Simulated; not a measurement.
# Bi2Rh9SrTa2, PBE: a self-consistent calculation at fixed positions

Program: an electronic-structure code (development build), plane waves with its own PAW datasets. The cell is disordered. It was generated, and needn't be a real material.

## Input

Lengths are in Å, energies in eV and positions fractional. Keys for the starting density, mixing and convergence are left out.

```yaml
crystal:
  lattice:
    - [6.339633, 0.46569, -0.087249]
    - [0.449371, 6.366431, 0.395216]
    - [0.913136, -0.644635, 6.252394]
  atoms:
    - { symbol: Bi, position: [0.904322, 0.049172, 0.907832] }
    - { symbol: Bi, position: [0.214713, 0.737064, 0.788759] }
    - { symbol: Rh, position: [0.959237, 0.801444, 0.503789] }
    - { symbol: Rh, position: [0.603385, 0.674388, 0.880596] }
    - { symbol: Rh, position: [0.608782, 0.00535, 0.673992] }
    - { symbol: Sr, position: [0.522286, 0.42159, 0.530811] }
    - { symbol: Rh, position: [0.535701, 0.990378, 0.252274] }
    - { symbol: Rh, position: [0.59822, 0.335103, 0.080813] }
    - { symbol: Rh, position: [0.783618, 0.630816, 0.216494] }
    - { symbol: Rh, position: [0.935728, 0.455401, 0.684094] }
    - { symbol: Rh, position: [0.220939, 0.134373, 0.6454] }
    - { symbol: Rh, position: [0.875211, 0.140173, 0.310988] }
    - { symbol: Ta, position: [0.298023, 0.676638, 0.21177] }
    - { symbol: Ta, position: [0.185308, 0.289328, 0.053502] }
kpoints:
  mp_grid: { grid: [3, 3, 3], shift: [0.0, 0.5, 0.5] }
magnetization:
  spin_polarized: false
scf:
  occupations: { method: fermi_dirac }
  lower_state_search: "off"
hamiltonian:
  pseudopotentials: { kind: paw }
  xc: pbe
basis:
  ecutwfc: 420
```

## Result

- Free energy: -105819.4765 eV per cell, -7558.5340 eV per atom (its zero depends on the PAW datasets)
- Energy extrapolated to zero smearing: -105819.2010 eV per cell
- Valence electrons: 219
- k-points at the start of the run: 14
- Spin: not polarised

Electrons near each atom are the smooth valence density's integral over a sphere (radii in Å: Bi 1.40, Rh 1.40, Sr 1.40, Ta 1.40). The spheres may overlap, only waves up to 11 Å⁻¹ are summed, and the values aren't ionic charges.

| Atom | Electrons |
|---|---|
| Bi 1 | 13.34 |
| Bi 2 | 13.26 |
| Rh 3 | 16.53 |
| Rh 4 | 16.55 |
| Rh 5 | 16.41 |
| Sr 6 | 8.43 |
| Rh 7 | 16.28 |
| Rh 8 | 16.57 |
| Rh 9 | 16.26 |
| Rh 10 | 16.27 |
| Rh 11 | 16.44 |
| Rh 12 | 16.40 |
| Ta 13 | 11.15 |
| Ta 14 | 11.02 |

Long-wave Fourier components of the smooth valence density, as its integral over the cell times exp(-iG·r), in electrons:

| h k l | d, Å | Re | Im |
|---|---|---|---|
| 0 1 0 | 6.322 | 11.6 | 3.20 |
| 0 0 1 | 6.296 | 2.65 | 5.20 |
| 1 0 0 | 6.241 | 0.50 | 26.9 |
| 1 1 0 | 4.809 | -2.43 | -2.05 |
| 1 0 1 | 4.747 | -1.28 | 13.8 |
| 0 1 -1 | 4.573 | -11.3 | -6.25 |
| 0 1 1 | 4.357 | -20.1 | -1.48 |
| 1 0 -1 | 4.173 | -33.9 | -8.64 |
| 1 -1 0 | 4.147 | 1.29 | 1.36 |
| 1 1 1 | 3.941 | 22.3 | -22.1 |
| 1 1 -1 | 3.712 | 3.60 | -3.13 |
| 1 -1 1 | 3.666 | 8.46 | 14.2 |
| 1 -1 -1 | 3.291 | 7.61 | 10.8 |
| 0 2 0 | 3.161 | -2.19 | -23.5 |

This state isn't known to be the ground state.
